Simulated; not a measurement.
# La2Rb2Te8, PBE: a self-consistent calculation at fixed positions

Program: an electronic-structure code (development build), plane waves with its own PAW datasets. The cell is a known structure type with other elements put in, then strained and with its atoms displaced. It was generated, and needn't be a real material.

## Input

Lengths are in Å, energies in eV and positions fractional. Keys for the starting density, mixing and convergence are left out.

```yaml
crystal:
  lattice:
    - [6.866136, 0.27517, 0.194762]
    - [0.27517, 6.705946, 0.01675]
    - [0.25476, 0.02191, 8.834892]
  atoms:
    - { symbol: La, position: [0.267141, 0.248051, 0.509926] }
    - { symbol: La, position: [0.754484, 0.770689, 0.513953] }
    - { symbol: Rb, position: [0.247157, 0.247576, 0.990186] }
    - { symbol: Rb, position: [0.759518, 0.793318, 0.952196] }
    - { symbol: Te, position: [0.58653, 0.106363, 0.280326] }
    - { symbol: Te, position: [0.382356, 0.639131, 0.283969] }
    - { symbol: Te, position: [0.869572, 0.390506, 0.290858] }
    - { symbol: Te, position: [0.11145, 0.86779, 0.309403] }
    - { symbol: Te, position: [0.638739, 0.403634, 0.694884] }
    - { symbol: Te, position: [0.413536, 0.881625, 0.668354] }
    - { symbol: Te, position: [0.902575, 0.125972, 0.673585] }
    - { symbol: Te, position: [0.129821, 0.630022, 0.703148] }
kpoints:
  mp_grid: { grid: [3, 3, 2], shift: [0.0, 0.5, 0.5] }
magnetization:
  spin_polarized: false
scf:
  occupations: { method: fermi_dirac }
  lower_state_search: "off"
hamiltonian:
  pseudopotentials: { kind: paw }
  xc: pbe
basis:
  ecutwfc: 420
```

## Result

- Free energy: -74881.3596 eV per cell, -6240.1133 eV per atom (its zero depends on the PAW datasets)
- Energy extrapolated to zero smearing: -74881.2999 eV per cell
- Valence electrons: 168
- k-points at the start of the run: 9
- Spin: not polarised

Electrons near each atom are the smooth valence density's integral over a sphere (radii in Å: La 1.40, Rb 1.40, Te 1.40). The spheres may overlap, only waves up to 11 Å⁻¹ are summed, and the values aren't ionic charges.

| Atom | Electrons |
|---|---|
| La 1 | 8.31 |
| La 2 | 8.42 |
| Rb 3 | 7.46 |
| Rb 4 | 7.48 |
| Te 5 | 14.17 |
| Te 6 | 14.39 |
| Te 7 | 14.09 |
| Te 8 | 14.45 |
| Te 9 | 14.30 |
| Te 10 | 14.38 |
| Te 11 | 14.38 |
| Te 12 | 14.22 |

Long-wave Fourier components of the smooth valence density, as its integral over the cell times exp(-iG·r), in electrons:

| h k l | d, Å | Re | Im |
|---|---|---|---|
| 0 0 1 | 8.824 | -42.2 | 1.23 |
| 1 0 0 | 6.841 | -2.13 | 0.46 |
| 0 1 0 | 6.689 | 2.96 | 5.01 |
| 1 0 1 | 5.562 | -3.32 | 3.16 |
| 0 1 1 | 5.335 | -3.34 | -4.65 |
| 0 1 -1 | 5.327 | -2.43 | -0.95 |
| 1 0 -1 | 5.263 | 3.58 | -2.89 |
| 1 1 0 | 4.989 | 15.5 | -2.33 |
| 1 -1 0 | 4.601 | -20.1 | 0.36 |
| 1 1 1 | 4.424 | -10.3 | 3.36 |
| 0 0 2 | 4.412 | -51.0 | -9.03 |
| 1 1 -1 | 4.265 | -14.3 | 6.62 |
| 1 -1 1 | 4.143 | 7.62 | 8.41 |
| 1 -1 -1 | 4.019 | 15.6 | -5.85 |

This state isn't known to be the ground state.
